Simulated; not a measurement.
# Se6Tl4Sn2, r2SCAN: a self-consistent calculation at fixed positions

Program: an electronic-structure code (development build), plane waves with its own PAW datasets. The cell is a known structure type with other elements put in, then strained and with its atoms displaced. It was generated, and needn't be a real material.

## Input

Lengths are in Å, energies in eV and positions fractional. Keys for the starting density, mixing and convergence are left out.

```yaml
crystal:
  lattice:
    - [-0.011073, 4.018461, -0.032741]
    - [11.869508, -2.042496, 0.040424]
    - [0.520253, 0.061375, -7.523165]
  atoms:
    - { symbol: Se, position: [0.087671, 0.174231, 0.984992] }
    - { symbol: Se, position: [0.91321, 0.824761, 0.01189] }
    - { symbol: Tl, position: [0.500337, 0.013175, 0.739713] }
    - { symbol: Tl, position: [0.494783, 0.98392, 0.253256] }
    - { symbol: Tl, position: [0.323563, 0.675635, 0.788187] }
    - { symbol: Tl, position: [0.659917, 0.323351, 0.216592] }
    - { symbol: Sn, position: [0.130385, 0.297726, 0.716413] }
    - { symbol: Sn, position: [0.856284, 0.701939, 0.274603] }
    - { symbol: Se, position: [0.100165, 0.180123, 0.472896] }
    - { symbol: Se, position: [0.912133, 0.8194, 0.527397] }
    - { symbol: Se, position: [0.718705, 0.428474, 0.711704] }
    - { symbol: Se, position: [0.286395, 0.570507, 0.287279] }
kpoints:
  mp_grid: { grid: [5, 2, 3], shift: [0.0, 0.0, 0.0] }
magnetization:
  spin_polarized: false
scf:
  occupations: { method: fermi_dirac, width: 0.0103 }
  lower_state_search: "off"
hamiltonian:
  pseudopotentials: { kind: paw }
  xc: r2scan
basis:
  ecutwfc: 500
```

## Result

- Free energy: -90785.7686 eV per cell, -7565.4807 eV per atom (its zero depends on the PAW datasets)
- Energy extrapolated to zero smearing: -90785.7686 eV per cell
- Valence electrons: 176
- k-points at the start of the run: 16
- Spin: not polarised

Electrons near each atom are the smooth valence density's integral over a sphere (radii in Å: Se 1.40, Tl 1.40, Sn 1.40). The spheres may overlap, only waves up to 11 Å⁻¹ are summed, and the values aren't ionic charges.

| Atom | Electrons |
|---|---|
| Se 1 | 15.07 |
| Se 2 | 15.11 |
| Tl 3 | 11.13 |
| Tl 4 | 11.13 |
| Tl 5 | 11.16 |
| Tl 6 | 11.16 |
| Sn 7 | 12.44 |
| Sn 8 | 12.43 |
| Se 9 | 15.11 |
| Se 10 | 15.07 |
| Se 11 | 15.07 |
| Se 12 | 15.06 |

Long-wave Fourier components of the smooth valence density, as its integral over the cell times exp(-iG·r), in electrons:

| h k l | d, Å | Re | Im |
|---|---|---|---|
| 0 1 0 | 11.837 | 4.93 | 0.15 |
| 0 0 1 | 7.523 | -7.07 | 0.08 |
| 0 1 1 | 6.551 | 20.7 | 1.28 |
| 0 1 -1 | 6.165 | -9.76 | 0.80 |
| 0 2 0 | 5.919 | -28.4 | 0.21 |
| 0 2 1 | 4.811 | -18.2 | -0.71 |
| 0 2 -1 | 4.507 | 12.2 | -0.56 |
| 1 -1 0 | 3.966 | 20.6 | -1.04 |
| 1 0 0 | 3.957 | 23.9 | -0.96 |
| 0 3 0 | 3.946 | -5.99 | 0.27 |
| 0 0 2 | 3.762 | -23.5 | -0.99 |
| 0 1 2 | 3.656 | 29.2 | -0.48 |
| 0 3 1 | 3.595 | 20.5 | -0.37 |
| 1 -2 0 | 3.590 | -6.88 | -0.14 |

This state isn't known to be the ground state.
